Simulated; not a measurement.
# O8Re2Bi2, PBE: a self-consistent calculation at fixed positions

Program: an electronic-structure code (development build), plane waves with its own PAW datasets. The cell matches entry 1522924 of the Crystallography Open Database, at 1.028 times its volume per atom.

## Input

Lengths are in Å, energies in eV and positions fractional. Keys for the starting density, mixing and convergence are left out.

```yaml
crystal:
  lattice:
    - [3.874028, 0.0, 0.0]
    - [1.937014, -7.52504, 0.0]
    - [0.0, 0.0, -5.584494]
  atoms:
    - { symbol: O, position: [0.188, 0.624, 0.515] }
    - { symbol: O, position: [0.812, 0.376, 0.015] }
    - { symbol: O, position: [0.812, 0.376, 0.485] }
    - { symbol: O, position: [0.188, 0.624, 0.985] }
    - { symbol: Re, position: [0.0839, 0.8322, 0.75] }
    - { symbol: Re, position: [0.9161, 0.1678, 0.25] }
    - { symbol: Bi, position: [0.312, 0.376, 0.75] }
    - { symbol: Bi, position: [0.688, 0.624, 0.25] }
    - { symbol: O, position: [0.591, 0.818, 0.75] }
    - { symbol: O, position: [0.409, 0.182, 0.25] }
    - { symbol: O, position: [0.0, 0.0, 0.0] }
    - { symbol: O, position: [0.0, 0.0, 0.5] }
kpoints:
  mp_grid: { grid: [5, 3, 3], shift: [0.0, 0.5, 0.0] }
magnetization:
  spin_polarized: false
scf:
  occupations: { method: fermi_dirac }
  lower_state_search: "off"
hamiltonian:
  pseudopotentials: { kind: paw }
  xc: pbe
basis:
  ecutwfc: 420
```

## Result

- Free energy: -51066.5305 eV per cell, -4255.5442 eV per atom (its zero depends on the PAW datasets)
- Energy extrapolated to zero smearing: -51066.4809 eV per cell
- Valence electrons: 108
- k-points at the start of the run: 16
- Spin: not polarised

Electrons near each atom are the smooth valence density's integral over a sphere (radii in Å: O 0.95, Re 1.40, Bi 1.40). The spheres may overlap, only waves up to 11 Å⁻¹ are summed, and the values aren't ionic charges.

| Atom | Electrons |
|---|---|
| O 1 | 5.70 |
| O 2 | 5.70 |
| O 3 | 5.70 |
| O 4 | 5.70 |
| Re 5 | 14.45 |
| Re 6 | 14.45 |
| Bi 7 | 12.61 |
| Bi 8 | 12.61 |
| O 9 | 5.75 |
| O 10 | 5.75 |
| O 11 | 5.78 |
| O 12 | 5.78 |

Long-wave Fourier components of the smooth valence density, as its integral over the cell times exp(-iG·r), in electrons:

| h k l | d, Å | Re | Im |
|---|---|---|---|
| 0 1 0 | 7.525 | -5.68 | 0.00 |
| 0 1 1 | 4.484 | -15.0 | 0.00 |
| 0 1 -1 | 4.484 | 15.0 | 0.00 |
| 0 2 0 | 3.763 | -6.15 | 0.00 |
| 1 0 0 | 3.752 | 18.8 | 0.00 |
| 1 1 0 | 3.752 | 18.8 | 0.00 |
| 0 2 1 | 3.120 | -35.8 | 0.00 |
| 0 2 -1 | 3.120 | 35.8 | 0.00 |
| 1 0 1 | 3.114 | 20.1 | 0.00 |
| 1 0 -1 | 3.114 | -20.1 | 0.00 |
| 1 1 1 | 3.114 | -20.1 | 0.00 |
| 1 1 -1 | 3.114 | 20.1 | 0.00 |
| 1 2 0 | 3.066 | 8.13 | 0.00 |
| 1 -1 0 | 3.066 | 8.13 | 0.00 |

This state isn't known to be the ground state.
